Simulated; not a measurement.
# Nb4Ir4Ge4, r2SCAN: a self-consistent calculation at fixed positions

Program: an electronic-structure code (development build), plane waves with its own PAW datasets. The cell is a slab in vacuum. It was generated, and needn't be a real material.

## Input

Lengths are in Å, energies in eV and positions fractional. Keys for the starting density, mixing and convergence are left out.

```yaml
crystal:
  lattice:
    - [3.926153, 0.0, 0.0]
    - [-0.038777, 7.390834, 0.0]
    - [0.0, 0.0, 14.480328]
  atoms:
    - { symbol: Nb, position: [0.25663, 0.679885, 0.075507] }
    - { symbol: Nb, position: [0.768462, 0.188848, 0.317701] }
    - { symbol: Nb, position: [0.261642, 0.833987, 0.293309] }
    - { symbol: Nb, position: [0.753578, 0.325006, 0.094867] }
    - { symbol: Ir, position: [0.269524, 0.450536, 0.23953] }
    - { symbol: Ir, position: [0.749408, 0.942417, 0.148651] }
    - { symbol: Ir, position: [0.245842, 0.060184, 0.020589] }
    - { symbol: Ir, position: [0.764253, 0.572686, 0.369876] }
    - { symbol: Ge, position: [0.283064, 0.3879, 0.409899] }
    - { symbol: Ge, position: [0.769893, 0.891515, 0.423801] }
    - { symbol: Ge, position: [0.257318, 0.132989, 0.18865] }
    - { symbol: Ge, position: [0.764358, 0.629663, 0.19941] }
kpoints:
  mp_grid: { grid: [5, 3, 1], shift: [0.5, 0.5, 0.0] }
magnetization:
  spin_polarized: false
scf:
  occupations: { method: gaussian, width: 0.0684 }
  lower_state_search: "off"
hamiltonian:
  pseudopotentials: { kind: paw }
  xc: r2scan
basis:
  ecutwfc: 500
```

## Result

- Free energy: -83257.3069 eV per cell, -6938.1089 eV per atom (its zero depends on the PAW datasets)
- Energy extrapolated to zero smearing: -83257.2945 eV per cell
- Valence electrons: 176
- k-points at the start of the run: 8
- Spin: not polarised

Electrons near each atom are the smooth valence density's integral over a sphere (radii in Å: Nb 1.40, Ir 1.40, Ge 1.40). The spheres may overlap, only waves up to 11 Å⁻¹ are summed, and the values aren't ionic charges.

| Atom | Electrons |
|---|---|
| Nb 1 | 11.06 |
| Nb 2 | 11.19 |
| Nb 3 | 11.20 |
| Nb 4 | 11.05 |
| Ir 5 | 16.30 |
| Ir 6 | 16.15 |
| Ir 7 | 15.77 |
| Ir 8 | 16.14 |
| Ge 9 | 13.18 |
| Ge 10 | 12.97 |
| Ge 11 | 13.67 |
| Ge 12 | 13.77 |

Long-wave Fourier components of the smooth valence density, as the integral over the cell of the density times exp(-iG·r), in electrons:

| h k l | d, Å | Re | Im |
|---|---|---|---|
| 0 0 1 | 14.480 | 14.7 | -120 |
| 0 1 0 | 7.391 | 0.25 | 0.84 |
| 0 0 2 | 7.240 | -19.1 | -5.18 |
| 0 1 1 | 6.583 | 21.0 | 2.16 |
| 0 1 -1 | 6.583 | 16.9 | -13.6 |
| 0 1 2 | 5.172 | 12.3 | -16.3 |
| 0 1 -2 | 5.172 | 16.0 | 13.3 |
| 0 0 3 | 4.827 | 2.71 | -26.7 |
| 0 1 3 | 4.041 | 0.30 | -6.76 |
| 0 1 -3 | 4.041 | -5.51 | -0.97 |
| 1 0 0 | 3.926 | -0.34 | 0.27 |
| 1 0 1 | 3.789 | 4.64 | -16.1 |
| 1 0 -1 | 3.789 | -4.90 | -17.2 |
| 0 2 0 | 3.695 | 16.8 | -1.29 |

This state isn't known to be the ground state.
